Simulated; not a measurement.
# O7VCuAlP, r2SCAN +U: a self-consistent calculation at fixed positions

Program: an electronic-structure code (development build), plane waves with its own PAW datasets. The cell is a stack of two films. It was generated, and needn't be a real material.

## Input

Lengths are in Å, energies in eV and positions fractional. Keys for the starting density, mixing and convergence are left out.

```yaml
crystal:
  lattice:
    - [4.9556, 0.019784, -0.04115]
    - [-2.394579, 4.201796, 0.010647]
    - [-0.081861, -0.021223, 9.789705]
  atoms:
    - { symbol: O, position: [0.663604, 0.798904, 0.176941], spin: 0.0 }
    - { symbol: V, position: [0.431028, 0.466095, 0.044248], spin: 2.0 }
    - { symbol: O, position: [0.390307, 0.784265, 0.457532], spin: 0.0 }
    - { symbol: O, position: [0.03102, 0.016442, 0.479805], spin: 0.0 }
    - { symbol: Cu, position: [0.08501, 0.789585, 0.282498], spin: 1.0 }
    - { symbol: Al, position: [0.01493, 0.374291, 0.923923], spin: 0.0 }
    - { symbol: P, position: [0.310293, 0.9844, 0.832603], spin: 0.0 }
    - { symbol: O, position: [0.241284, 0.574945, 0.764026], spin: 0.0 }
    - { symbol: O, position: [0.592544, 0.285142, 0.654863], spin: 0.0 }
    - { symbol: O, position: [0.941486, 0.950707, 0.583792], spin: 0.0 }
    - { symbol: O, position: [0.873129, 0.92835, 0.86792], spin: 0.0 }
kpoints:
  mp_grid: { grid: [4, 4, 2], shift: [0.5, 0.5, 0.5] }
magnetization:
  spin_polarized: true
scf:
  occupations: { method: fermi_dirac }
hamiltonian:
  pseudopotentials: { kind: paw }
  xc: r2scan
  hubbard:
    projectors: all-electron-ortho-atomic
    sites:
      - { species: Cu, l: d, u_eff: 2.19 }
      - { species: V, l: d, u_eff: 4.14 }
basis:
  ecutwfc: 500
```

## Result

- Free energy: -14802.9091 eV per cell, -1345.7190 eV per atom (its zero depends on the PAW datasets)
- Energy extrapolated to zero smearing: -14802.8696 eV per cell
- Valence electrons: 82
- k-points at the start of the run: 16
- Spin: collinear
- Total spin moment of the cell: about 2.0 μB

Electrons near each atom are the smooth valence density's integral over a sphere (radii in Å: O 0.95, V 1.40, Cu 1.40, Al 1.40, P 1.39). The spheres may overlap, only waves up to 11 Å⁻¹ are summed, and the values aren't ionic charges. The spin moments are the program's own, from other spheres that don't overlap.

| Atom | Electrons | Spin moment, μB |
|---|---|---|
| O 1 | 5.47 | -0.40 |
| V 2 | 12.02 | 2.12 |
| O 3 | 5.18 | -1.35 |
| O 4 | 6.31 | 0.42 |
| Cu 5 | 17.90 | -0.12 |
| Al 6 | 2.53 | 0.00 |
| P 7 | 4.15 | 0.05 |
| O 8 | 5.54 | 0.01 |
| O 9 | 5.19 | -1.07 |
| O 10 | 6.29 | 0.47 |
| O 11 | 5.52 | 0.03 |

Long-wave Fourier components of the smooth valence density, as its integral over the cell times exp(-iG·r), in electrons:

| h k l | d, Å | Re | Im |
|---|---|---|---|
| 0 0 1 | 9.789 | -0.19 | -6.02 |
| 0 0 2 | 4.894 | -6.04 | 1.47 |
| 1 0 0 | 4.315 | 7.70 | -11.8 |
| 1 -1 0 | 4.226 | 12.9 | -6.24 |
| 0 1 0 | 4.211 | 7.35 | 23.9 |
| 1 0 -1 | 3.973 | -7.23 | 8.24 |
| 1 0 1 | 3.924 | -16.8 | -5.59 |
| 1 -1 -1 | 3.897 | 19.7 | 7.88 |
| 0 1 -1 | 3.874 | -34.6 | -2.81 |
| 1 -1 1 | 3.863 | -1.45 | 7.93 |
| 0 1 1 | 3.862 | 4.73 | -5.89 |
| 1 0 -2 | 3.264 | -21.3 | -10.9 |
| 0 0 3 | 3.263 | 0.78 | 6.07 |
| 1 -1 -2 | 3.218 | 11.9 | 22.0 |

This state isn't known to be the ground state.
